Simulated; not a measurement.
# B2K6P4, a composed functional: a self-consistent calculation at fixed positions

Program: an electronic-structure code (development build), plane waves with its own PAW datasets. The cell is a known structure type with other elements put in, then strained and with its atoms displaced. It was generated, and needn't be a real material.

## Input

Lengths are in Å, energies in eV and positions fractional. Keys for the starting density, mixing and convergence are left out.

```yaml
crystal:
  lattice:
    - [4.779813, 4.569548, 0.078037]
    - [4.652678, -4.438225, 0.019921]
    - [3.177417, -0.01004, -8.477163]
  atoms:
    - { symbol: B, position: [0.207311, 0.787738, 0.754785] }
    - { symbol: B, position: [0.785796, 0.223978, 0.24541] }
    - { symbol: K, position: [0.154699, 0.860322, 0.245054] }
    - { symbol: K, position: [0.856649, 0.155421, 0.759462] }
    - { symbol: P, position: [0.081749, 0.651744, 0.657634] }
    - { symbol: P, position: [0.332522, 0.916793, 0.874572] }
    - { symbol: P, position: [0.900907, 0.339029, 0.360171] }
    - { symbol: P, position: [0.659506, 0.095285, 0.142066] }
    - { symbol: K, position: [0.391938, 0.23706, 0.476245] }
    - { symbol: K, position: [0.764282, 0.64668, 0.010251] }
    - { symbol: K, position: [0.657969, 0.745798, 0.527353] }
    - { symbol: K, position: [0.256685, 0.347416, 0.984927] }
kpoints:
  mp_grid: { grid: [3, 3, 2], shift: [0.5, 0.5, 0.5] }
magnetization:
  spin_polarized: false
scf:
  occupations: { method: fermi_dirac }
  lower_state_search: "off"
hamiltonian:
  pseudopotentials: { kind: paw }
  xc: { exchange: rpbe, correlation: lyp }
basis:
  ecutwfc: 420
```

## Result

- Free energy: -12619.3920 eV per cell, -1051.6160 eV per atom (its zero depends on the PAW datasets)
- Energy extrapolated to zero smearing: -12619.3919 eV per cell
- Valence electrons: 80
- k-points at the start of the run: 9
- Spin: not polarised

Electrons near each atom are the smooth valence density's integral over a sphere (radii in Å: B 1.15, K 1.40, P 1.39). The spheres may overlap, only waves up to 11 Å⁻¹ are summed, and the values aren't ionic charges.

| Atom | Electrons |
|---|---|
| B 1 | 3.03 |
| B 2 | 3.19 |
| K 3 | 7.83 |
| K 4 | 7.83 |
| P 5 | 4.74 |
| P 6 | 4.59 |
| P 7 | 4.75 |
| P 8 | 4.74 |
| K 9 | 7.84 |
| K 10 | 7.84 |
| K 11 | 7.83 |
| K 12 | 7.84 |

Long-wave Fourier components of the smooth valence density, as the integral over the cell of the density times exp(-iG·r), in electrons:

| h k l | d, Å | Re | Im |
|---|---|---|---|
| 0 0 1 | 8.509 | 1.77 | 0.39 |
| 1 0 0 | 6.416 | 3.38 | 1.56 |
| 0 1 0 | 6.222 | 4.11 | -1.05 |
| 1 0 1 | 5.834 | 4.65 | -0.82 |
| 0 1 1 | 5.748 | -4.50 | -0.97 |
| 1 1 1 | 4.631 | -0.06 | -1.49 |
| 1 0 -1 | 4.621 | 3.20 | -3.03 |
| 0 1 -1 | 4.517 | 0.44 | 0.96 |
| 1 -1 0 | 4.502 | -0.13 | -3.70 |
| 1 1 0 | 4.432 | -3.54 | 0.38 |
| 0 0 2 | 4.255 | 5.48 | 0.79 |
| 1 0 2 | 4.013 | -10.8 | 1.16 |
| 0 1 2 | 4.006 | -6.88 | 0.47 |
| 1 -1 -1 | 4.000 | 8.90 | 0.13 |

This state isn't known to be the ground state.
